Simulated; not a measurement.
# Ag2Bi2K2, a composed functional: a self-consistent calculation at fixed positions

Program: an electronic-structure code (development build), plane waves with its own PAW datasets. The cell is a known structure type with other elements put in, then strained and with its atoms displaced. It was generated, and needn't be a real material.

## Input

Lengths are in Å, energies in eV and positions fractional. Keys for the starting density, mixing and convergence are left out.

```yaml
crystal:
  lattice:
    - [4.692709, -0.083252, 0.013749]
    - [-0.083252, 4.615484, -0.047286]
    - [0.023087, -0.079403, 7.851985]
  atoms:
    - { symbol: Ag, position: [0.005555, 0.018156, 0.008878] }
    - { symbol: Ag, position: [0.504714, 0.514175, 0.002406] }
    - { symbol: Bi, position: [0.988161, 0.494324, 0.214112] }
    - { symbol: Bi, position: [0.495477, 0.000482, 0.776616] }
    - { symbol: K, position: [0.001438, 0.500439, 0.652844] }
    - { symbol: K, position: [0.499312, 0.991292, 0.34743] }
kpoints:
  mp_grid: { grid: [4, 4, 3], shift: [0.5, 0.5, 0.5] }
magnetization:
  spin_polarized: false
scf:
  occupations: { method: fermi_dirac }
  lower_state_search: "off"
hamiltonian:
  pseudopotentials: { kind: paw }
  xc: { exchange: r2scan, correlation: pbe }
basis:
  ecutwfc: 500
```

## Result

- Free energy: -43111.4677 eV per cell, -7185.2446 eV per atom (its zero depends on the PAW datasets)
- Energy extrapolated to zero smearing: -43111.4119 eV per cell
- Valence electrons: 86
- k-points at the start of the run: 24
- Spin: not polarised

Electrons near each atom are the smooth valence density's integral over a sphere (radii in Å: Ag 1.40, Bi 1.40, K 1.40). The spheres may overlap, only waves up to 11 Å⁻¹ are summed, and the values aren't ionic charges.

| Atom | Electrons |
|---|---|
| Ag 1 | 18.07 |
| Ag 2 | 18.06 |
| Bi 3 | 12.98 |
| Bi 4 | 12.93 |
| K 5 | 7.89 |
| K 6 | 7.89 |

Long-wave Fourier components of the smooth valence density, as its integral over the cell times exp(-iG·r), in electrons:

| h k l | d, Å | Re | Im |
|---|---|---|---|
| 0 0 1 | 7.851 | 31.7 | -1.09 |
| 1 0 0 | 4.690 | -0.03 | 0.35 |
| 0 1 0 | 4.613 | -0.04 | -0.43 |
| 1 0 1 | 4.036 | 1.59 | -10.5 |
| 1 0 -1 | 4.017 | -0.47 | 10.6 |
| 0 1 -1 | 4.013 | -0.51 | -9.99 |
| 0 1 1 | 3.942 | -0.76 | 8.51 |
| 0 0 2 | 3.925 | 6.58 | -3.18 |
| 1 -1 0 | 3.349 | -1.64 | 1.57 |
| 1 1 0 | 3.232 | -1.45 | -4.97 |
| 1 -1 1 | 3.101 | 28.8 | 0.50 |
| 1 -1 -1 | 3.060 | 28.2 | 2.52 |
| 0 1 -2 | 3.020 | 0.06 | -14.6 |
| 1 0 2 | 3.018 | 0.54 | -16.8 |

This state isn't known to be the ground state.
